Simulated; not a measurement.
# Si4Tb2Co2, PBE: a self-consistent calculation at fixed positions

Program: an electronic-structure code (development build), plane waves with its own PAW datasets. The cell is strained, with displaced atoms. It was generated, and needn't be a real material.

## Input

Lengths are in Å, energies in eV and positions fractional. Keys for the starting density, mixing and convergence are left out.

```yaml
crystal:
  lattice:
    - [4.217047, -0.094289, 0.07691]
    - [2.298478, -8.225883, 0.133411]
    - [-0.075597, 0.046329, -3.989766]
  atoms:
    - { symbol: Si, position: [0.314718, 0.464669, 0.276892], spin: 0.0 }
    - { symbol: Si, position: [0.769171, 0.517384, 0.735649], spin: 0.0 }
    - { symbol: Tb, position: [0.119723, 0.774043, 0.750683], spin: 6.0 }
    - { symbol: Tb, position: [0.934932, 0.230521, 0.245779], spin: -6.0 }
    - { symbol: Si, position: [0.45333, 0.112255, 0.741561], spin: 0.0 }
    - { symbol: Si, position: [0.529683, 0.897863, 0.258863], spin: 0.0 }
    - { symbol: Co, position: [0.685911, 0.597844, 0.234348], spin: 3.0 }
    - { symbol: Co, position: [0.315388, 0.385143, 0.748434], spin: -3.0 }
kpoints:
  mp_grid: { grid: [5, 3, 5], shift: [0.0, 0.5, 0.5] }
magnetization:
  spin_polarized: true
scf:
  occupations: { method: gaussian, width: 0.0658 }
hamiltonian:
  pseudopotentials: { kind: paw }
  xc: pbe
basis:
  ecutwfc: 420
```

## Result

- Free energy: -32687.0779 eV per cell, -4085.8847 eV per atom (its zero depends on the PAW datasets)
- Energy extrapolated to zero smearing: -32687.0654 eV per cell
- Valence electrons: 88
- k-points at the start of the run: 38
- Spin: collinear
- Total spin moment of the cell: about 0.0 μB

Electrons near each atom are the smooth valence density's integral over a sphere (radii in Å: Si 1.40, Tb 1.40, Co 1.39). The spheres may overlap, only waves up to 11 Å⁻¹ are summed, and the values aren't ionic charges. The spin moments are the program's own, from other spheres that don't overlap.

| Atom | Electrons | Spin moment, μB |
|---|---|---|
| Si 1 | 4.19 | 0.00 |
| Si 2 | 4.11 | 0.00 |
| Tb 3 | 16.75 | 5.87 |
| Tb 4 | 16.83 | -5.87 |
| Si 5 | 3.36 | 0.01 |
| Si 6 | 3.25 | -0.01 |
| Co 7 | 17.39 | 0.03 |
| Co 8 | 17.52 | -0.01 |

Long-wave Fourier components of the smooth valence density, as its integral over the cell times exp(-iG·r), in electrons:

| h k l | d, Å | Re | Im |
|---|---|---|---|
| 0 1 0 | 8.171 | -22.1 | -1.99 |
| 1 1 0 | 4.123 | 6.98 | -3.92 |
| 0 2 0 | 4.085 | -15.7 | 1.89 |
| 1 0 0 | 4.035 | 7.25 | -4.01 |
| 0 0 1 | 3.987 | 0.94 | 0.08 |
| 0 1 -1 | 3.615 | 6.73 | -0.47 |
| 0 1 1 | 3.553 | -7.92 | 1.75 |
| 1 2 0 | 3.407 | 4.45 | 5.50 |
| 1 -1 0 | 3.262 | 12.1 | -0.07 |
| 1 1 -1 | 2.927 | 39.7 | -3.08 |
| 0 2 -1 | 2.885 | 27.2 | 1.05 |
| 1 0 -1 | 2.879 | -33.3 | 3.04 |
| 0 2 1 | 2.823 | -27.3 | -3.82 |
| 1 1 1 | 2.809 | -38.6 | -0.20 |

This state isn't known to be the ground state. An open f shell has many self-consistent states, and a run often ends in a higher one.
